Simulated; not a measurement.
# Eu4Sn4Nb4, r2SCAN: a self-consistent calculation at fixed positions

Program: an electronic-structure code (development build), plane waves with its own PAW datasets. The cell is a known structure type with other elements put in, at an estimated volume. It was generated, and needn't be a real material.

## Input

Lengths are in Å, energies in eV and positions fractional. Keys for the starting density, mixing and convergence are left out.

```yaml
crystal:
  lattice:
    - [8.219576, 0.0, 0.0]
    - [0.0, 4.932518, 0.0]
    - [0.0, 0.0, 8.896162]
  atoms:
    - { symbol: Eu, position: [0.01061, 0.25, 0.69129] }
    - { symbol: Eu, position: [0.48939, 0.75, 0.19129] }
    - { symbol: Eu, position: [0.51061, 0.25, 0.80871] }
    - { symbol: Eu, position: [0.98939, 0.75, 0.30871] }
    - { symbol: Sn, position: [0.27654, 0.25, 0.39392] }
    - { symbol: Sn, position: [0.22346, 0.75, 0.89392] }
    - { symbol: Sn, position: [0.77654, 0.25, 0.10608] }
    - { symbol: Sn, position: [0.72346, 0.75, 0.60608] }
    - { symbol: Nb, position: [0.15234, 0.25, 0.06949] }
    - { symbol: Nb, position: [0.34766, 0.75, 0.56949] }
    - { symbol: Nb, position: [0.65234, 0.25, 0.43051] }
    - { symbol: Nb, position: [0.84766, 0.75, 0.93051] }
kpoints:
  mp_grid: { grid: [3, 4, 2], shift: [0.0, 0.5, 0.5] }
magnetization:
  spin_polarized: false
scf:
  occupations: { method: cold, width: 0.0233 }
hamiltonian:
  pseudopotentials: { kind: paw }
  xc: r2scan
basis:
  ecutwfc: 500
```

## Result

- Free energy: -77499.2291 eV per cell, -6458.2691 eV per atom (its zero depends on the PAW datasets)
- Energy extrapolated to zero smearing: -77499.2284 eV per cell
- Valence electrons: 176
- k-points at the start of the run: 12 (the crystal's symmetry wasn't imposed)
- Spin: not polarised

Electrons near each atom are the smooth valence density's integral over a sphere (radii in Å: Eu 1.40, Sn 1.40, Nb 1.40). The spheres may overlap, only waves up to 11 Å⁻¹ are summed, and the values aren't ionic charges.

| Atom | Electrons |
|---|---|
| Eu 1 | 14.61 |
| Eu 2 | 14.61 |
| Eu 3 | 14.61 |
| Eu 4 | 14.61 |
| Sn 5 | 12.31 |
| Sn 6 | 12.31 |
| Sn 7 | 12.31 |
| Sn 8 | 12.31 |
| Nb 9 | 10.99 |
| Nb 10 | 10.99 |
| Nb 11 | 10.99 |
| Nb 12 | 10.99 |

Long-wave Fourier components of the smooth valence density, as its integral over the cell times exp(-iG·r), in electrons:

| h k l | d, Å | Re | Im |
|---|---|---|---|
| 1 0 1 | 6.037 | 8.43 | 0.00 |
| 1 0 -1 | 6.037 | 8.43 | 0.00 |
| 0 0 2 | 4.448 | -2.93 | 0.00 |
| 0 1 1 | 4.314 | 4.47 | 0.00 |
| 0 1 -1 | 4.314 | -4.47 | 0.00 |
| 2 0 0 | 4.110 | -3.01 | 0.00 |
| 1 0 2 | 3.912 | 14.7 | 0.00 |
| 1 0 -2 | 3.912 | -14.7 | 0.00 |
| 1 1 1 | 3.820 | 6.52 | -0.03 |
| 1 1 -1 | 3.820 | 6.52 | 0.03 |
| 1 -1 1 | 3.820 | -6.52 | -0.03 |
| 1 -1 -1 | 3.820 | -6.52 | 0.03 |
| 2 0 1 | 3.731 | 0.22 | 0.00 |
| 2 0 -1 | 3.731 | -0.22 | 0.00 |

This state isn't known to be the ground state.
